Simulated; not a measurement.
# Sr5Bi4, a composed functional: a self-consistent calculation at fixed positions

Program: an electronic-structure code (development build), plane waves with its own PAW datasets. The system is an isolated atom, molecule or cluster in a periodic box.

## Input

Lengths are in Å, energies in eV and positions fractional. Keys for the starting density, mixing and convergence are left out.

```yaml
crystal:
  lattice:
    - [14.036182, 0.0, 0.0]
    - [0.0, 12.276798, 0.0]
    - [0.0, 0.0, 11.588168]
  atoms:
    - { symbol: Sr, position: [0.480753, 0.420593452, 0.568253083] }
    - { symbol: Bi, position: [0.496116099, 0.289651134, 0.316240261] }
    - { symbol: Bi, position: [0.720359717, 0.399674814, 0.60361233] }
    - { symbol: Sr, position: [0.265105098, 0.314926302, 0.414168791] }
    - { symbol: Bi, position: [0.253344417, 0.534225161, 0.595656] }
    - { symbol: Sr, position: [0.432526665, 0.710348866, 0.693136292] }
    - { symbol: Bi, position: [0.537045694, 0.654971145, 0.433867635] }
    - { symbol: Sr, position: [0.746655583, 0.675807154, 0.538751757] }
    - { symbol: Sr, position: [0.708771587, 0.469674579, 0.306863708] }
kpoints:
  mp_grid: { grid: [1, 1, 1], shift: [0.0, 0.0, 0.0] }
magnetization:
  spin_polarized: false
scf:
  occupations: { method: fermi_dirac }
  lower_state_search: "off"
hamiltonian:
  pseudopotentials: { kind: paw }
  xc: { exchange: r2scan, correlation: pbesol }
basis:
  ecutwfc: 500
```

## Result

- Free energy: -67508.9302 eV per cell, -7500.9922 eV per atom (its zero depends on the PAW datasets)
- Energy extrapolated to zero smearing: -67508.7308 eV per cell
- Valence electrons: 110
- k-points at the start of the run: 1
- Spin: not polarised

Electrons near each atom are the smooth valence density's integral over a sphere (radii in Å: Sr 1.40, Bi 1.40). The spheres may overlap, only waves up to 11 Å⁻¹ are summed, and the values aren't ionic charges.

| Atom | Electrons |
|---|---|
| Sr 1 | 8.01 |
| Bi 2 | 12.82 |
| Bi 3 | 12.81 |
| Sr 4 | 7.95 |
| Bi 5 | 12.82 |
| Sr 6 | 7.94 |
| Bi 7 | 12.87 |
| Sr 8 | 7.98 |
| Sr 9 | 7.94 |

Long-wave Fourier components of the smooth valence density, as its integral over the cell times exp(-iG·r), in electrons:

| h k l | d, Å | Re | Im |
|---|---|---|---|
| 1 0 0 | 14.036 | -53.7 | 6.93 |
| 0 1 0 | 12.277 | -65.4 | -5.14 |
| 0 0 1 | 11.588 | -74.4 | -0.81 |
| 1 1 0 | 9.241 | 23.0 | -4.35 |
| 1 -1 0 | 9.241 | 28.8 | -7.32 |
| 1 0 1 | 8.936 | 38.8 | 4.50 |
| 1 0 -1 | 8.936 | 27.6 | -12.8 |
| 0 1 1 | 8.427 | 29.0 | -5.66 |
| 0 1 -1 | 8.427 | 63.8 | 4.67 |
| 1 1 1 | 7.225 | -6.95 | 13.0 |
| 1 1 -1 | 7.225 | -17.6 | -5.37 |
| 1 -1 1 | 7.225 | -44.3 | -13.5 |
| 1 -1 -1 | 7.225 | -3.91 | 12.8 |
| 2 0 0 | 7.018 | -10.3 | -4.72 |

This state isn't known to be the ground state.
